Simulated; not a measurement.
# RhCs2F6, a composed functional: a self-consistent calculation at fixed positions

Program: an electronic-structure code (development build), plane waves with its own PAW datasets. The cell is a known structure type with other elements put in, at an estimated volume. It was generated, and needn't be a real material.

## Input

Lengths are in Å, energies in eV and positions fractional. Keys for the starting density, mixing and convergence are left out.

```yaml
crystal:
  lattice:
    - [6.266791, 0.0, 0.0]
    - [-3.133396, 5.427203, 0.0]
    - [0.0, 0.0, 5.028211]
  atoms:
    - { symbol: Rh, position: [0.0, 0.0, 0.5] }
    - { symbol: Cs, position: [0.6667, 0.3333, 0.19957] }
    - { symbol: Cs, position: [0.3333, 0.6667, 0.80043] }
    - { symbol: F, position: [0.1497, 0.2995, 0.2862] }
    - { symbol: F, position: [0.7005, 0.8502, 0.2862] }
    - { symbol: F, position: [0.1498, 0.8503, 0.2862] }
    - { symbol: F, position: [0.2995, 0.1497, 0.7138] }
    - { symbol: F, position: [0.8502, 0.7005, 0.7138] }
    - { symbol: F, position: [0.8503, 0.1498, 0.7138] }
kpoints:
  mp_grid: { grid: [2, 2, 2], shift: [0, 0, 0] }
magnetization:
  spin_polarized: false
scf:
  occupations: { method: cold, width: 0.2512 }
hamiltonian:
  pseudopotentials: { kind: paw }
  xc: { exchange: pbesol, correlation: pbesol, exx: { coeff: 0.276 } }
basis:
  ecutwfc: 420
```

## Result

The hybrid ran on the mesh above. Its free energy and density were then corrected to a 4×4×4 mesh, by adding the change that a PBEsol run showed between the two meshes.

- Free energy: -22413.6208 eV per cell, -2490.4023 eV per atom (its zero depends on the PAW datasets)
- Valence electrons: 77
- k-points at the start of the run: 6
- Spin: not polarised

Electrons near each atom are the smooth valence density's integral over a sphere (radii in Å: Rh 1.40, Cs 1.40, F 0.96). The spheres may overlap, only waves up to 11 Å⁻¹ are summed, and the values aren't ionic charges.

| Atom | Electrons |
|---|---|
| Rh 1 | 16.69 |
| Cs 2 | 6.69 |
| Cs 3 | 6.69 |
| F 4 | 6.70 |
| F 5 | 6.70 |
| F 6 | 6.70 |
| F 7 | 6.70 |
| F 8 | 6.70 |
| F 9 | 6.70 |

Long-wave Fourier components of the smooth valence density, as the integral over the cell of the density times exp(-iG·r), in electrons:

| h k l | d, Å | Re | Im |
|---|---|---|---|
| 0 1 0 | 5.427 | 19.5 | 0.00 |
| 1 0 0 | 5.427 | 19.5 | 0.00 |
| 1 -1 0 | 5.427 | 19.5 | 0.00 |
| 0 0 1 | 5.028 | -18.9 | 0.00 |
| 0 1 1 | 3.688 | -14.8 | 0.00 |
| 0 1 -1 | 3.688 | -16.4 | 0.00 |
| 1 0 1 | 3.688 | -16.4 | 0.00 |
| 1 0 -1 | 3.688 | -14.8 | 0.00 |
| 1 -1 1 | 3.688 | -14.8 | 0.00 |
| 1 -1 -1 | 3.688 | -16.4 | 0.00 |
| 1 1 0 | 3.133 | 7.05 | -0.01 |
| 1 -2 0 | 3.133 | 7.05 | -0.01 |
| 2 -1 0 | 3.133 | 7.05 | 0.01 |
| 0 2 0 | 2.714 | -7.67 | 0.00 |

This state isn't known to be the ground state.
